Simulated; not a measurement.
# As2Mg2Na, PBE: a self-consistent calculation at fixed positions

Program: an electronic-structure code (development build), plane waves with its own PAW datasets. The cell is a crystal's, with a point defect. It was generated, and needn't be a real material.

## Input

Lengths are in Å, energies in eV and positions fractional. Keys for the starting density, mixing and convergence are left out.

```yaml
crystal:
  lattice:
    - [4.361408, -0.034822, 0.077866]
    - [-0.034822, 4.530318, -0.088017]
    - [0.125692, -0.142078, 7.114792]
  atoms:
    - { symbol: As, position: [0.245045, 0.244165, 0.213768] }
    - { symbol: As, position: [0.756563, 0.736892, 0.776957] }
    - { symbol: Mg, position: [0.753182, 0.23588, 0.011301] }
    - { symbol: Mg, position: [0.271264, 0.767674, 0.993301] }
    - { symbol: Na, position: [0.251016, 0.237121, 0.623788] }
kpoints:
  mp_grid: { grid: [4, 4, 3], shift: [0.5, 0.5, 0.5] }
magnetization:
  spin_polarized: false
scf:
  occupations: { method: fermi_dirac, width: 0.0217 }
  lower_state_search: "off"
hamiltonian:
  pseudopotentials: { kind: paw }
  xc: pbe
basis:
  ecutwfc: 420
```

## Result

- Free energy: -15048.0208 eV per cell, -3009.6042 eV per atom (its zero depends on the PAW datasets)
- Energy extrapolated to zero smearing: -15048.0156 eV per cell
- Valence electrons: 59
- k-points at the start of the run: 24
- Spin: not polarised

Electrons near each atom are the smooth valence density's integral over a sphere (radii in Å: As 1.40, Mg 1.40, Na 1.40). The spheres may overlap, only waves up to 11 Å⁻¹ are summed, and the values aren't ionic charges.

| Atom | Electrons |
|---|---|
| As 1 | 14.03 |
| As 2 | 14.01 |
| Mg 3 | 9.01 |
| Mg 4 | 9.02 |
| Na 5 | 8.19 |

Long-wave Fourier components of the smooth valence density, as its integral over the cell times exp(-iG·r), in electrons:

| h k l | d, Å | Re | Im |
|---|---|---|---|
| 0 0 1 | 7.107 | 17.8 | 5.67 |
| 0 1 0 | 4.527 | 1.70 | -7.57 |
| 1 0 0 | 4.359 | -0.08 | -7.40 |
| 0 1 -1 | 3.888 | 19.8 | 5.41 |
| 1 0 1 | 3.775 | -17.4 | 4.52 |
| 0 1 1 | 3.753 | -17.3 | 3.43 |
| 1 0 -1 | 3.659 | 15.6 | 4.42 |
| 0 0 2 | 3.554 | -5.34 | -8.60 |
| 1 -1 0 | 3.163 | 13.1 | -0.98 |
| 1 1 0 | 3.117 | -13.2 | -2.89 |
| 1 -1 1 | 2.948 | -13.1 | 5.93 |
| 1 1 -1 | 2.857 | 14.2 | 3.75 |
| 1 1 1 | 2.853 | 14.5 | -5.93 |
| 0 1 -2 | 2.850 | 17.5 | 0.48 |

This state isn't known to be the ground state.
